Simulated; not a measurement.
# Ca2O2Ag, a composed functional: a self-consistent calculation at fixed positions

Program: an electronic-structure code (development build), plane waves with its own PAW datasets. The cell is a known structure type with other elements put in, at an estimated volume. It was generated, and needn't be a real material.

## Input

Lengths are in Å, energies in eV and positions fractional. Keys for the starting density, mixing and convergence are left out.

```yaml
crystal:
  lattice:
    - [0.0, 3.458783, 0.0]
    - [3.458783, 0.0, 0.0]
    - [1.729392, 1.729392, -6.735526]
  atoms:
    - { symbol: Ca, position: [0.325, 0.325, 0.35] }
    - { symbol: Ca, position: [0.675, 0.675, 0.65] }
    - { symbol: O, position: [0.147, 0.147, 0.706] }
    - { symbol: O, position: [0.853, 0.853, 0.294] }
    - { symbol: Ag, position: [0.0, 0.0, 0.0] }
kpoints:
  mp_grid: { grid: [5, 5, 3], shift: [0.5, 0.5, 0.0] }
magnetization:
  spin_polarized: false
scf:
  occupations: { method: fermi_dirac }
  lower_state_search: "off"
hamiltonian:
  pseudopotentials: { kind: paw }
  xc: { exchange: { b88: 0.64, pbe: 0.36 }, correlation: pbe }
basis:
  ecutwfc: 420
```

## Result

- Free energy: -12381.7315 eV per cell, -2476.3463 eV per atom (its zero depends on the PAW datasets)
- Energy extrapolated to zero smearing: -12381.6862 eV per cell
- Valence electrons: 51
- k-points at the start of the run: 24
- Spin: not polarised

Electrons near each atom are the smooth valence density's integral over a sphere (radii in Å: Ca 1.40, O 0.95, Ag 1.40). The spheres may overlap, only waves up to 11 Å⁻¹ are summed, and the values aren't ionic charges.

| Atom | Electrons |
|---|---|
| Ca 1 | 8.61 |
| Ca 2 | 8.61 |
| O 3 | 5.66 |
| O 4 | 5.66 |
| Ag 5 | 18.34 |

Long-wave Fourier components of the smooth valence density, as its integral over the cell times exp(-iG·r), in electrons:

| h k l | d, Å | Re | Im |
|---|---|---|---|
| 0 0 1 | 6.736 | 4.19 | 0.00 |
| 0 0 2 | 3.368 | 1.73 | 0.00 |
| 0 1 0 | 3.350 | 13.7 | 0.00 |
| 0 1 1 | 3.350 | 13.7 | 0.00 |
| 1 0 0 | 3.350 | 13.7 | 0.00 |
| 1 0 1 | 3.350 | 13.7 | 0.00 |
| 0 1 2 | 2.740 | 14.1 | 0.00 |
| 0 1 -1 | 2.740 | 14.1 | 0.00 |
| 1 0 2 | 2.740 | 14.1 | 0.00 |
| 1 0 -1 | 2.740 | 14.1 | 0.00 |
| 1 1 1 | 2.446 | 27.5 | 0.00 |
| 1 -1 0 | 2.446 | 27.5 | 0.00 |
| 1 1 0 | 2.299 | 2.74 | 0.00 |
| 1 1 2 | 2.299 | 2.74 | 0.00 |

This state isn't known to be the ground state.
